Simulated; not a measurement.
# Pd4Sb4Te4, a composed functional: a self-consistent calculation at fixed positions

Program: an electronic-structure code (development build), plane waves with its own PAW datasets. The cell matches entry 9012265 of the Crystallography Open Database, at 0.973 times its volume per atom.

## Input

Lengths are in Å, energies in eV and positions fractional. Keys for the starting density, mixing and convergence are left out.

```yaml
crystal:
  lattice:
    - [6.476665, 0.0, 0.0]
    - [0.0, 6.476665, 0.0]
    - [0.0, 0.0, 6.476665]
  atoms:
    - { symbol: Pd, position: [0.99802, 0.99802, 0.99802] }
    - { symbol: Pd, position: [0.50198, 0.00198, 0.49802] }
    - { symbol: Pd, position: [0.49802, 0.50198, 0.00198] }
    - { symbol: Pd, position: [0.00198, 0.49802, 0.50198] }
    - { symbol: Sb, position: [0.62709, 0.62709, 0.62709] }
    - { symbol: Sb, position: [0.87291, 0.37291, 0.12709] }
    - { symbol: Sb, position: [0.12709, 0.87291, 0.37291] }
    - { symbol: Sb, position: [0.37291, 0.12709, 0.87291] }
    - { symbol: Te, position: [0.37278, 0.37278, 0.37278] }
    - { symbol: Te, position: [0.12722, 0.62722, 0.87278] }
    - { symbol: Te, position: [0.87278, 0.12722, 0.62722] }
    - { symbol: Te, position: [0.62722, 0.87278, 0.12722] }
kpoints:
  mp_grid: { grid: [3, 3, 3], shift: [0.5, 0.5, 0.5] }
magnetization:
  spin_polarized: false
scf:
  occupations: { method: fermi_dirac, width: 0.0166 }
  lower_state_search: "off"
hamiltonian:
  pseudopotentials: { kind: paw }
  xc: { exchange: r2scan, correlation: pbe }
basis:
  ecutwfc: 500
```

## Result

- Free energy: -81917.7492 eV per cell, -6826.4791 eV per atom (its zero depends on the PAW datasets)
- Energy extrapolated to zero smearing: -81917.7458 eV per cell
- Valence electrons: 196
- k-points at the start of the run: 4
- Spin: not polarised

Electrons near each atom are the smooth valence density's integral over a sphere (radii in Å: Pd 1.40, Sb 1.40, Te 1.40). The spheres may overlap, only waves up to 11 Å⁻¹ are summed, and the values aren't ionic charges.

| Atom | Electrons |
|---|---|
| Pd 1 | 17.51 |
| Pd 2 | 17.51 |
| Pd 3 | 17.51 |
| Pd 4 | 17.51 |
| Sb 5 | 13.07 |
| Sb 6 | 13.07 |
| Sb 7 | 13.07 |
| Sb 8 | 13.07 |
| Te 9 | 14.19 |
| Te 10 | 14.19 |
| Te 11 | 14.19 |
| Te 12 | 14.19 |

Long-wave Fourier components of the smooth valence density, as its integral over the cell times exp(-iG·r), in electrons:

| h k l | d, Å | Re | Im |
|---|---|---|---|
| 0 1 1 | 4.580 | 0.00 | 2.31 |
| 0 1 -1 | 4.580 | 0.00 | 2.31 |
| 1 0 1 | 4.580 | 0.00 | 2.31 |
| 1 0 -1 | 4.580 | 0.00 | -2.31 |
| 1 1 0 | 4.580 | 0.00 | 2.31 |
| 1 -1 0 | 4.580 | 0.00 | 2.31 |
| 1 1 1 | 3.739 | 24.9 | 1.09 |
| 1 1 -1 | 3.739 | 24.9 | -1.09 |
| 1 -1 1 | 3.739 | 24.9 | -1.09 |
| 1 -1 -1 | 3.739 | 24.9 | 1.09 |
| 0 0 2 | 3.238 | 47.3 | 0.00 |
| 0 2 0 | 3.238 | 47.3 | 0.00 |
| 2 0 0 | 3.238 | 47.3 | 0.00 |
| 0 1 2 | 2.897 | 0.00 | -0.35 |

This state isn't known to be the ground state.
